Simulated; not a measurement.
# Co2O5Sr3Br2, r2SCAN: a self-consistent calculation at fixed positions

Program: an electronic-structure code (development build), plane waves with its own PAW datasets. The cell is a known structure type with other elements put in, then strained and with its atoms displaced. It was generated, and needn't be a real material.

## Input

Lengths are in Å, energies in eV and positions fractional. Keys for the starting density, mixing and convergence are left out.

```yaml
crystal:
  lattice:
    - [-0.002158, 4.035038, -0.001363]
    - [3.974243, -0.002158, 0.027718]
    - [1.896976, 2.02082, -12.825919]
  atoms:
    - { symbol: Co, position: [0.415698, 0.427479, 0.145119] }
    - { symbol: Co, position: [0.573239, 0.578316, 0.853965] }
    - { symbol: O, position: [0.093212, 0.593126, 0.830816] }
    - { symbol: O, position: [0.587574, 0.089342, 0.828162] }
    - { symbol: O, position: [0.915167, 0.407774, 0.167103] }
    - { symbol: O, position: [0.415338, 0.90599, 0.168898] }
    - { symbol: Sr, position: [0.136077, 0.150836, 0.70391] }
    - { symbol: Sr, position: [0.854456, 0.855551, 0.295541] }
    - { symbol: Br, position: [0.308236, 0.297286, 0.403248] }
    - { symbol: Br, position: [0.705134, 0.714253, 0.599879] }
    - { symbol: Sr, position: [0.988624, 0.004512, 0.997222] }
    - { symbol: O, position: [0.500928, 0.504315, 0.999973] }
kpoints:
  mp_grid: { grid: [5, 5, 2], shift: [0.5, 0.5, 0.5] }
magnetization:
  spin_polarized: false
scf:
  occupations: { method: fermi_dirac }
  lower_state_search: "off"
hamiltonian:
  pseudopotentials: { kind: paw }
  xc: r2scan
basis:
  ecutwfc: 500
```

## Result

- Free energy: -29368.2358 eV per cell, -2447.3530 eV per atom (its zero depends on the PAW datasets)
- Energy extrapolated to zero smearing: -29368.1342 eV per cell
- Valence electrons: 108
- k-points at the start of the run: 25
- Spin: not polarised

Electrons near each atom are the smooth valence density's integral over a sphere (radii in Å: Co 1.39, O 0.95, Sr 1.40, Br 1.40). The spheres may overlap, only waves up to 11 Å⁻¹ are summed, and the values aren't ionic charges.

| Atom | Electrons |
|---|---|
| Co 1 | 16.90 |
| Co 2 | 16.87 |
| O 3 | 5.64 |
| O 4 | 5.64 |
| O 5 | 5.64 |
| O 6 | 5.64 |
| Sr 7 | 8.05 |
| Sr 8 | 8.04 |
| Br 9 | 6.15 |
| Br 10 | 6.16 |
| Sr 11 | 7.93 |
| O 12 | 5.69 |

Long-wave Fourier components of the smooth valence density, as its integral over the cell times exp(-iG·r), in electrons:

| h k l | d, Å | Re | Im |
|---|---|---|---|
| 0 0 1 | 12.838 | 30.9 | 0.42 |
| 0 0 2 | 6.419 | -16.0 | -0.08 |
| 0 0 3 | 4.279 | -23.5 | -0.42 |
| 1 0 1 | 3.986 | -19.9 | -0.21 |
| 1 0 0 | 3.986 | -18.6 | -0.18 |
| 0 1 0 | 3.936 | -18.6 | 0.50 |
| 0 1 1 | 3.919 | -20.0 | 0.65 |
| 1 0 2 | 3.651 | -9.89 | -0.37 |
| 1 0 -1 | 3.649 | -7.89 | -0.29 |
| 0 1 -1 | 3.624 | -8.98 | 0.04 |
| 0 1 2 | 3.585 | -9.67 | 0.05 |
| 0 0 4 | 3.209 | -22.0 | 0.07 |
| 1 0 3 | 3.174 | 9.67 | 2.00 |
| 1 0 -2 | 3.172 | 10.0 | 0.96 |

This state isn't known to be the ground state.
